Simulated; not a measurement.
# Sn4Er4Pd4, a composed functional: a self-consistent calculation at fixed positions

Program: an electronic-structure code (development build), plane waves with its own PAW datasets. The cell is a known structure type with other elements put in, then strained and with its atoms displaced. It was generated, and needn't be a real material.

## Input

Lengths are in Å, energies in eV and positions fractional. Keys for the starting density, mixing and convergence are left out.

```yaml
crystal:
  lattice:
    - [6.978145, 0.062044, -0.018782]
    - [0.039131, 4.419264, 0.026023]
    - [-0.0204, 0.044815, 7.64886]
  atoms:
    - { symbol: Sn, position: [0.306922, 0.222397, 0.400898] }
    - { symbol: Sn, position: [0.189666, 0.827469, 0.911179] }
    - { symbol: Sn, position: [0.807559, 0.228149, 0.074699] }
    - { symbol: Sn, position: [0.694328, 0.761414, 0.572022] }
    - { symbol: Er, position: [0.034699, 0.231827, 0.692725] }
    - { symbol: Er, position: [0.48317, 0.724492, 0.195399] }
    - { symbol: Er, position: [0.492928, 0.278026, 0.794229] }
    - { symbol: Er, position: [0.018237, 0.744548, 0.296068] }
    - { symbol: Pd, position: [0.229631, 0.230718, 0.10079] }
    - { symbol: Pd, position: [0.294301, 0.735658, 0.576669] }
    - { symbol: Pd, position: [0.692644, 0.253164, 0.392316] }
    - { symbol: Pd, position: [0.777237, 0.755984, 0.917444] }
kpoints:
  mp_grid: { grid: [3, 4, 3], shift: [0.5, 0.5, 0.5] }
magnetization:
  spin_polarized: false
scf:
  occupations: { method: gaussian, width: 0.1618 }
  lower_state_search: "off"
hamiltonian:
  pseudopotentials: { kind: paw }
  xc: { exchange: { rpw86: 0.46, pbe: 0.54 }, correlation: pbe }
basis:
  ecutwfc: 420
```

## Result

- Free energy: -100634.6620 eV per cell, -8386.2218 eV per atom (its zero depends on the PAW datasets)
- Energy extrapolated to zero smearing: -100634.0821 eV per cell
- Valence electrons: 216
- k-points at the start of the run: 18
- Spin: not polarised

Electrons near each atom are the smooth valence density's integral over a sphere (radii in Å: Sn 1.40, Er 1.40, Pd 1.40). The spheres may overlap, only waves up to 11 Å⁻¹ are summed, and the values aren't ionic charges.

| Atom | Electrons |
|---|---|
| Sn 1 | 12.81 |
| Sn 2 | 12.72 |
| Sn 3 | 12.61 |
| Sn 4 | 12.53 |
| Er 5 | 20.17 |
| Er 6 | 20.18 |
| Er 7 | 20.11 |
| Er 8 | 20.12 |
| Pd 9 | 17.78 |
| Pd 10 | 17.60 |
| Pd 11 | 17.55 |
| Pd 12 | 17.54 |

Long-wave Fourier components of the smooth valence density, as the integral over the cell of the density times exp(-iG·r), in electrons:

| h k l | d, Å | Re | Im |
|---|---|---|---|
| 0 0 1 | 7.648 | -0.04 | -5.27 |
| 1 0 0 | 6.977 | -5.54 | -10.0 |
| 1 0 -1 | 5.169 | 3.17 | 2.02 |
| 1 0 1 | 5.141 | 2.20 | 4.92 |
| 0 1 0 | 4.418 | 5.25 | -0.77 |
| 0 1 1 | 3.846 | 18.1 | 1.45 |
| 0 0 2 | 3.824 | -12.5 | -0.28 |
| 0 1 -1 | 3.807 | -10.2 | -2.66 |
| 1 1 0 | 3.763 | 6.07 | -2.17 |
| 1 -1 0 | 3.703 | 11.6 | -5.88 |
| 2 0 0 | 3.489 | -12.0 | -6.38 |
| 1 1 1 | 3.386 | -6.03 | -6.05 |
| 1 1 -1 | 3.367 | -11.3 | 0.09 |
| 1 0 -2 | 3.361 | 17.4 | 9.19 |

This state isn't known to be the ground state. Spin polarisation was switched off, and a magnetic state may lie much lower.
